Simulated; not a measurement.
# SnTe, r2SCAN: a self-consistent calculation at fixed positions

Program: an electronic-structure code (development build), plane waves with its own PAW datasets. The cell is a known structure type with other elements put in, at an estimated volume. It was generated, and needn't be a real material.

## Input

Lengths are in Å, energies in eV and positions fractional. Keys for the starting density, mixing and convergence are left out.

```yaml
crystal:
  lattice:
    - [0.0, 3.117776, 3.117776]
    - [3.117776, 0.0, 3.117776]
    - [3.117776, 3.117776, 0.0]
  atoms:
    - { symbol: Sn, position: [0.0, 0.0, 0.0] }
    - { symbol: Te, position: [0.5, 0.5, 0.5] }
kpoints:
  mp_grid: { grid: [5, 5, 5], shift: [0.0, 0.0, 0.0] }
magnetization:
  spin_polarized: false
scf:
  occupations: { method: gaussian, width: 0.0283 }
  lower_state_search: "off"
hamiltonian:
  pseudopotentials: { kind: paw }
  xc: r2scan
basis:
  ecutwfc: 500
```

## Result

- Free energy: -13033.9431 eV per cell, -6516.9715 eV per atom (its zero depends on the PAW datasets)
- Energy extrapolated to zero smearing: -13033.9431 eV per cell
- Valence electrons: 30
- k-points at the start of the run: 10
- Spin: not polarised

Electrons near each atom are the smooth valence density's integral over a sphere (radii in Å: Sn 1.40, Te 1.40). The spheres may overlap, only waves up to 11 Å⁻¹ are summed, and the values aren't ionic charges.

| Atom | Electrons |
|---|---|
| Sn 1 | 12.07 |
| Te 2 | 14.14 |

Long-wave Fourier components of the smooth valence density, as its integral over the cell times exp(-iG·r), in electrons:

| h k l | d, Å | Re | Im |
|---|---|---|---|
| 0 0 1 | 3.600 | -1.53 | 0.00 |
| 0 1 0 | 3.600 | -1.53 | 0.00 |
| 1 0 0 | 3.600 | -1.53 | 0.00 |
| 1 1 1 | 3.600 | -1.53 | 0.00 |
| 0 1 1 | 3.118 | 18.1 | 0.00 |
| 1 0 1 | 3.118 | 18.1 | 0.00 |
| 1 1 0 | 3.118 | 18.1 | 0.00 |
| 0 1 -1 | 2.205 | 12.7 | 0.00 |
| 1 0 -1 | 2.205 | 12.7 | 0.00 |
| 1 1 2 | 2.205 | 12.7 | 0.00 |
| 1 2 1 | 2.205 | 12.7 | 0.00 |
| 1 -1 0 | 2.205 | 12.7 | 0.00 |
| 2 1 1 | 2.205 | 12.7 | 0.00 |
| 1 1 -1 | 1.880 | -0.64 | 0.00 |

This state isn't known to be the ground state.
